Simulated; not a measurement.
# O3LaV, r2SCAN: a self-consistent calculation at fixed positions

Program: an electronic-structure code (development build), plane waves with its own PAW datasets. The cell is a slab in vacuum. It was generated, and needn't be a real material.

## Input

Lengths are in Å, energies in eV and positions fractional. Keys for the starting density, mixing and convergence are left out.

```yaml
crystal:
  lattice:
    - [3.797205, 0.0, 0.0]
    - [-0.044607, 3.953242, 0.0]
    - [0.0, 0.0, 19.03173127]
  atoms:
    - { symbol: O, position: [0.494467, 0.944378, 0.55337747] }
    - { symbol: O, position: [0.967267, 0.535796, 0.54154966] }
    - { symbol: O, position: [0.452281, 0.522503, 0.44662253] }
    - { symbol: La, position: [0.986666, 0.930941, 0.45335416] }
    - { symbol: V, position: [0.503493, 0.443171, 0.54935272] }
kpoints:
  mp_grid: { grid: [5, 5, 1], shift: [0.0, 0.0, 0.0] }
magnetization:
  spin_polarized: true
scf:
  occupations: { method: fermi_dirac }
hamiltonian:
  pseudopotentials: { kind: paw }
  xc: r2scan
efield:
  axis: 3
  dipole_correction: true
basis:
  ecutwfc: 500
```

## Result

- Free energy: -10892.6681 eV per cell, -2178.5336 eV per atom (its zero depends on the PAW datasets)
- Energy extrapolated to zero smearing: -10892.6381 eV per cell
- Valence electrons: 42
- k-points at the start of the run: 13
- Spin: collinear
- Total spin moment of the cell: about 2.0 μB

Electrons near each atom are the smooth valence density's integral over a sphere (radii in Å: O 0.95, La 1.40, V 1.40). The spheres may overlap, only waves up to 11 Å⁻¹ are summed, and the values aren't ionic charges. The spin moments are the program's own, from other spheres that don't overlap.

| Atom | Electrons | Spin moment, μB |
|---|---|---|
| O 1 | 5.70 | -0.03 |
| O 2 | 5.80 | -0.02 |
| O 3 | 5.67 | 0.01 |
| La 4 | 8.18 | 0.04 |
| V 5 | 12.96 | 1.28 |

Long-wave Fourier components of the smooth valence density, as its integral over the cell times exp(-iG·r), in electrons:

| h k l | d, Å | Re | Im |
|---|---|---|---|
| 0 0 1 | 19.032 | -39.4 | 2.41 |
| 0 0 2 | 9.516 | 32.4 | -4.77 |
| 0 0 3 | 6.344 | -22.5 | 6.80 |
| 0 0 4 | 4.758 | 11.5 | -8.18 |
| 0 1 0 | 3.953 | -9.14 | 2.79 |
| 0 1 1 | 3.871 | 9.75 | -4.67 |
| 0 1 -1 | 3.871 | 7.71 | -0.54 |
| 0 0 5 | 3.806 | -1.09 | 8.76 |
| 1 0 0 | 3.797 | -8.98 | 0.00 |
| 1 0 1 | 3.724 | 7.71 | -3.11 |
| 1 0 -1 | 3.724 | 9.01 | 3.04 |
| 0 1 2 | 3.651 | -9.41 | 5.99 |
| 0 1 -2 | 3.651 | -5.68 | -1.77 |
| 1 0 2 | 3.527 | -5.39 | 5.74 |

This state isn't known to be the ground state.
